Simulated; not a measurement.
# Bi2Na2, PBE: a self-consistent calculation at fixed positions

Program: an electronic-structure code (development build), plane waves with its own PAW datasets. The cell is a slab in vacuum. It was generated, and needn't be a real material.

## Input

Lengths are in Å, energies in eV and positions fractional. Keys for the starting density, mixing and convergence are left out.

```yaml
crystal:
  lattice:
    - [5.397113, 0.0, 0.0]
    - [2.72203, 4.647893, 0.0]
    - [0.0, 0.0, 20.36067363]
  atoms:
    - { symbol: Bi, position: [0.818248, 0.788491, 0.58252855] }
    - { symbol: Bi, position: [0.788948, 0.802433, 0.41747145] }
    - { symbol: Na, position: [0.129529, 0.077146, 0.48234866] }
    - { symbol: Na, position: [0.463165, 0.419073, 0.53517037] }
kpoints:
  mp_grid: { grid: [4, 4, 1], shift: [0.5, 0.5, 0.0] }
magnetization:
  spin_polarized: false
scf:
  occupations: { method: methfessel_paxton, width: 0.0933 }
  lower_state_search: "off"
hamiltonian:
  pseudopotentials: { kind: paw }
  xc: pbe
efield:
  axis: 3
  dipole_correction: true
basis:
  ecutwfc: 420
```

## Result

- Free energy: -27765.3565 eV per cell, -6941.3391 eV per atom (its zero depends on the PAW datasets)
- Energy extrapolated to zero smearing: -27765.3570 eV per cell
- Valence electrons: 48
- k-points at the start of the run: 8
- Spin: not polarised

Electrons near each atom are the smooth valence density's integral over a sphere (radii in Å: Bi 1.40, Na 1.40). The spheres may overlap, only waves up to 11 Å⁻¹ are summed, and the values aren't ionic charges.

| Atom | Electrons |
|---|---|
| Bi 1 | 12.76 |
| Bi 2 | 12.72 |
| Na 3 | 8.24 |
| Na 4 | 8.25 |

Long-wave Fourier components of the smooth valence density, as its integral over the cell times exp(-iG·r), in electrons:

| h k l | d, Å | Re | Im |
|---|---|---|---|
| 0 0 1 | 20.361 | -43.2 | 0.96 |
| 0 0 2 | 10.180 | 30.5 | -1.80 |
| 0 0 3 | 6.787 | -14.7 | 2.40 |
| 0 0 4 | 5.090 | 0.75 | -2.71 |
| 1 1 0 | 4.678 | -10.5 | 10.9 |
| 1 0 0 | 4.657 | 5.15 | 13.6 |
| 0 1 0 | 4.648 | 6.36 | 14.1 |
| 1 1 1 | 4.559 | 5.75 | -7.65 |
| 1 1 -1 | 4.559 | 10.4 | -10.2 |
| 1 0 1 | 4.540 | -4.18 | -12.0 |
| 1 0 -1 | 4.540 | -4.36 | -9.55 |
| 0 1 1 | 4.531 | -5.32 | -13.8 |
| 0 1 -1 | 4.531 | -5.87 | -8.58 |
| 1 1 2 | 4.250 | 2.53 | 1.51 |

This state isn't known to be the ground state.
